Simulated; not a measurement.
# Tl4Pd2Sr2, r2SCAN +U with spin-orbit coupling: a self-consistent calculation at fixed positions

Program: an electronic-structure code (development build), plane waves with its own PAW datasets. The cell is strained, with displaced atoms. It was generated, and needn't be a real material.

## Input

Lengths are in Å, energies in eV and positions fractional. Keys for the starting density, mixing and convergence are left out.

```yaml
crystal:
  lattice:
    - [4.322255, 0.101977, -0.007582]
    - [2.036288, -5.370745, 0.005815]
    - [0.01374, 0.01422, -7.927099]
  atoms:
    - { symbol: Tl, position: [0.124448, 0.743153, 0.441796] }
    - { symbol: Tl, position: [0.91646, 0.265982, 0.928565] }
    - { symbol: Tl, position: [0.848849, 0.264054, 0.551216] }
    - { symbol: Tl, position: [0.198236, 0.689697, 0.078049] }
    - { symbol: Pd, position: [0.278608, 0.42939, 0.755865], spin: 1, spin_axis: [0.00173, 0.00179, -1.0] }
    - { symbol: Pd, position: [0.739652, 0.532906, 0.288578], spin: 1, spin_axis: [0.00173, 0.00179, -1.0] }
    - { symbol: Sr, position: [0.48341, 0.161107, 0.217559] }
    - { symbol: Sr, position: [0.555243, 0.908777, 0.728884] }
kpoints:
  mp_grid: { grid: [5, 4, 3], shift: [0.0, 0.5, 0.5] }
magnetization:
  noncollinear: true
  spin_orbit: true
scf:
  occupations: { method: cold, width: 0.0428 }
hamiltonian:
  pseudopotentials: { kind: paw_fr }
  xc: r2scan
  hubbard:
    projectors: all-electron-ortho-atomic
    sites: [{ species: Pd, l: d, u_eff: 3.71 }]
basis:
  ecutwfc: 500
```

## Result

- Free energy: -66761.9237 eV per cell, -8345.2405 eV per atom (its zero depends on the PAW datasets)
- Energy extrapolated to zero smearing: -66761.9233 eV per cell
- Valence electrons: 108
- k-points at the start of the run: 60
- Spin: spinor wavefunctions, with every site's spin moment under 0.01 μB

Electrons near each atom are the smooth valence density's integral over a sphere (radii in Å: Tl 1.40, Pd 1.40, Sr 1.40). The spheres may overlap, only waves up to 11 Å⁻¹ are summed, and the values aren't ionic charges.

| Atom | Electrons |
|---|---|
| Tl 1 | 11.49 |
| Tl 2 | 11.53 |
| Tl 3 | 11.55 |
| Tl 4 | 11.43 |
| Pd 5 | 17.52 |
| Pd 6 | 17.58 |
| Sr 7 | 8.13 |
| Sr 8 | 8.11 |

Eigenvalues of the Hubbard occupation matrices (spin and orbital together):

- Pd 5 4d: 0.93 0.93 0.95 0.95 0.97 0.97 0.98 0.98 0.98 0.98
- Pd 6 4d: 0.94 0.94 0.95 0.95 0.97 0.97 0.97 0.97 0.98 0.98

Long-wave Fourier components of the smooth valence density, as its integral over the cell times exp(-iG·r), in electrons:

| h k l | d, Å | Re | Im |
|---|---|---|---|
| 0 0 1 | 7.927 | -3.99 | -0.34 |
| 0 1 0 | 5.417 | -25.7 | -6.52 |
| 0 1 -1 | 4.480 | -14.8 | -7.18 |
| 0 1 1 | 4.465 | 15.1 | 0.71 |
| 1 0 0 | 4.078 | 6.97 | -1.38 |
| 0 0 2 | 3.963 | -13.6 | 3.67 |
| 1 1 0 | 3.949 | 7.89 | 1.53 |
| 1 0 1 | 3.633 | 12.4 | -8.24 |
| 1 0 -1 | 3.619 | -15.5 | -8.18 |
| 1 1 1 | 3.537 | -12.6 | -3.11 |
| 1 1 -1 | 3.532 | 8.38 | 7.11 |
| 0 1 -2 | 3.204 | 12.3 | 9.94 |
| 0 1 2 | 3.193 | 13.0 | -3.53 |
| 1 0 2 | 2.849 | 16.1 | 5.27 |

This state isn't known to be the ground state.
